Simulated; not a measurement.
# ZnCl2Cu4Sb4, r2SCAN: a self-consistent calculation at fixed positions

Program: an electronic-structure code (development build), plane waves with its own PAW datasets. The cell is a stack of two films. It was generated, and needn't be a real material.

## Input

Lengths are in Å, energies in eV and positions fractional. Keys for the starting density, mixing and convergence are left out.

```yaml
crystal:
  lattice:
    - [3.607328, 0.002575, 0.003561]
    - [-0.936953, 3.361785, 0.011412]
    - [0.020185, 0.075194, 20.392179]
  atoms:
    - { symbol: Zn, position: [0.333333, 0.691991, 0.039169] }
    - { symbol: Cl, position: [0.284128, 0.690826, 0.259933] }
    - { symbol: Cl, position: [0.967368, 0.004431, 0.107063] }
    - { symbol: Cu, position: [0.889087, 0.327947, 0.447263], spin: 1.0 }
    - { symbol: Cu, position: [0.869157, 0.327055, 0.61584], spin: 1.0 }
    - { symbol: Cu, position: [0.855121, 0.314069, 0.785725], spin: 1.0 }
    - { symbol: Cu, position: [0.87151, 0.332939, 0.951732], spin: 1.0 }
    - { symbol: Sb, position: [0.356413, 0.82174, 0.363086] }
    - { symbol: Sb, position: [0.372385, 0.85334, 0.531254] }
    - { symbol: Sb, position: [0.359841, 0.843378, 0.69688] }
    - { symbol: Sb, position: [0.374828, 0.82803, 0.862398] }
kpoints:
  mp_grid: { grid: [5, 5, 1], shift: [0.5, 0.0, 0.0] }
magnetization:
  spin_polarized: true
scf:
  occupations: { method: fermi_dirac }
hamiltonian:
  pseudopotentials: { kind: paw }
  xc: r2scan
basis:
  ecutwfc: 500
```

## Result

- Free energy: -58012.3729 eV per cell, -5273.8521 eV per atom (its zero depends on the PAW datasets)
- Energy extrapolated to zero smearing: -58012.2932 eV per cell
- Valence electrons: 162
- k-points at the start of the run: 13
- Spin: collinear, with every site's spin moment under 0.01 μB

Electrons near each atom are the smooth valence density's integral over a sphere (radii in Å: Zn 1.40, Cl 1.28, Cu 1.40, Sb 1.40). The spheres may overlap, only waves up to 11 Å⁻¹ are summed, and the values aren't ionic charges.

| Atom | Electrons |
|---|---|
| Zn 1 | 10.98 |
| Cl 2 | 6.34 |
| Cl 3 | 6.19 |
| Cu 4 | 18.37 |
| Cu 5 | 18.37 |
| Cu 6 | 18.40 |
| Cu 7 | 18.23 |
| Sb 8 | 13.19 |
| Sb 9 | 13.03 |
| Sb 10 | 13.01 |
| Sb 11 | 13.02 |

Long-wave Fourier components of the smooth valence density, as its integral over the cell times exp(-iG·r), in electrons:

| h k l | d, Å | Re | Im |
|---|---|---|---|
| 0 0 1 | 20.392 | -12.6 | 33.3 |
| 0 0 2 | 10.196 | 17.9 | 14.3 |
| 0 0 3 | 6.797 | 6.93 | -7.00 |
| 0 0 4 | 5.098 | -1.36 | -0.96 |
| 0 0 5 | 4.078 | 11.8 | -5.39 |
| 1 0 0 | 3.476 | 15.1 | 4.20 |
| 1 0 1 | 3.428 | -16.4 | 5.79 |
| 1 0 -1 | 3.424 | 17.1 | -8.21 |
| 0 0 6 | 3.399 | -7.66 | 18.8 |
| 0 1 0 | 3.362 | -8.58 | -9.49 |
| 0 1 1 | 3.321 | 15.2 | 0.21 |
| 0 1 -1 | 3.314 | -22.4 | 8.84 |
| 1 0 2 | 3.294 | 7.18 | 4.87 |
| 1 0 -2 | 3.286 | 10.9 | 6.97 |

This state isn't known to be the ground state.
